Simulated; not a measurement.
# Cr4As2, a composed functional: a self-consistent calculation at fixed positions

Program: an electronic-structure code (development build), plane waves with its own PAW datasets. The cell matches entry 9008330 of the Crystallography Open Database, at 1.046 times its volume per atom.

## Input

Lengths are in Å, energies in eV and positions fractional. Keys for the starting density, mixing and convergence are left out.

```yaml
crystal:
  lattice:
    - [3.64678801, 0.0, 0.0]
    - [0.0, 3.64678801, 0.0]
    - [0.0, 0.0, 6.43992125]
  atoms:
    - { symbol: Cr, position: [0.0, 0.0, 0.0], spin: 3.0 }
    - { symbol: Cr, position: [0.5, 0.5, 0.0], spin: -3.0 }
    - { symbol: Cr, position: [0.5, 0.0, 0.675], spin: 3.0 }
    - { symbol: Cr, position: [0.0, 0.5, 0.325], spin: -3.0 }
    - { symbol: As, position: [0.5, 0.0, 0.275] }
    - { symbol: As, position: [0.0, 0.5, 0.725] }
kpoints:
  mp_grid: { grid: [5, 5, 3], shift: [0.0, 0.0, 0.5] }
magnetization:
  spin_polarized: true
scf:
  occupations: { method: fermi_dirac, width: 0.088 }
hamiltonian:
  pseudopotentials: { kind: paw }
  xc:
    exchange: { pbe: { weight: 1.0, kappa: 0.808, mu: 0.2675 } }
    correlation: { pbesol: 1.0 }
basis:
  ecutwfc: 420
```

## Result

- Free energy: -23359.7024 eV per cell, -3893.2837 eV per atom (its zero depends on the PAW datasets)
- Energy extrapolated to zero smearing: -23359.6332 eV per cell
- Valence electrons: 86
- k-points at the start of the run: 18
- Spin: collinear
- Total spin moment of the cell: about 0.0 μB

Electrons near each atom are the smooth valence density's integral over a sphere (radii in Å: Cr 1.40, As 1.40). The spheres may overlap, only waves up to 11 Å⁻¹ are summed, and the values aren't ionic charges. The spin moments are the program's own, from other spheres that don't overlap.

| Atom | Electrons | Spin moment, μB |
|---|---|---|
| Cr 1 | 13.76 | 1.28 |
| Cr 2 | 13.76 | -1.28 |
| Cr 3 | 13.39 | 2.42 |
| Cr 4 | 13.39 | -2.42 |
| As 5 | 14.51 | 0.03 |
| As 6 | 14.51 | -0.03 |

Long-wave Fourier components of the smooth valence density, as the integral over the cell of the density times exp(-iG·r), in electrons:

| h k l | d, Å | Re | Im |
|---|---|---|---|
| 0 0 1 | 6.440 | 9.68 | 0.00 |
| 0 0 2 | 3.220 | -11.9 | 0.00 |
| 0 1 1 | 3.173 | 0.00 | -3.18 |
| 0 1 -1 | 3.173 | 0.00 | 3.18 |
| 1 0 1 | 3.173 | 0.00 | 3.19 |
| 1 0 -1 | 3.173 | 0.00 | -3.19 |
| 1 1 0 | 2.579 | -18.1 | 0.00 |
| 1 -1 0 | 2.579 | -18.1 | 0.00 |
| 0 1 2 | 2.414 | 0.00 | -7.52 |
| 0 1 -2 | 2.414 | 0.00 | 7.52 |
| 1 0 2 | 2.414 | 0.00 | 7.51 |
| 1 0 -2 | 2.414 | 0.00 | -7.51 |
| 1 1 1 | 2.394 | 25.6 | 0.00 |
| 1 1 -1 | 2.394 | 25.6 | 0.00 |

This state isn't known to be the ground state.
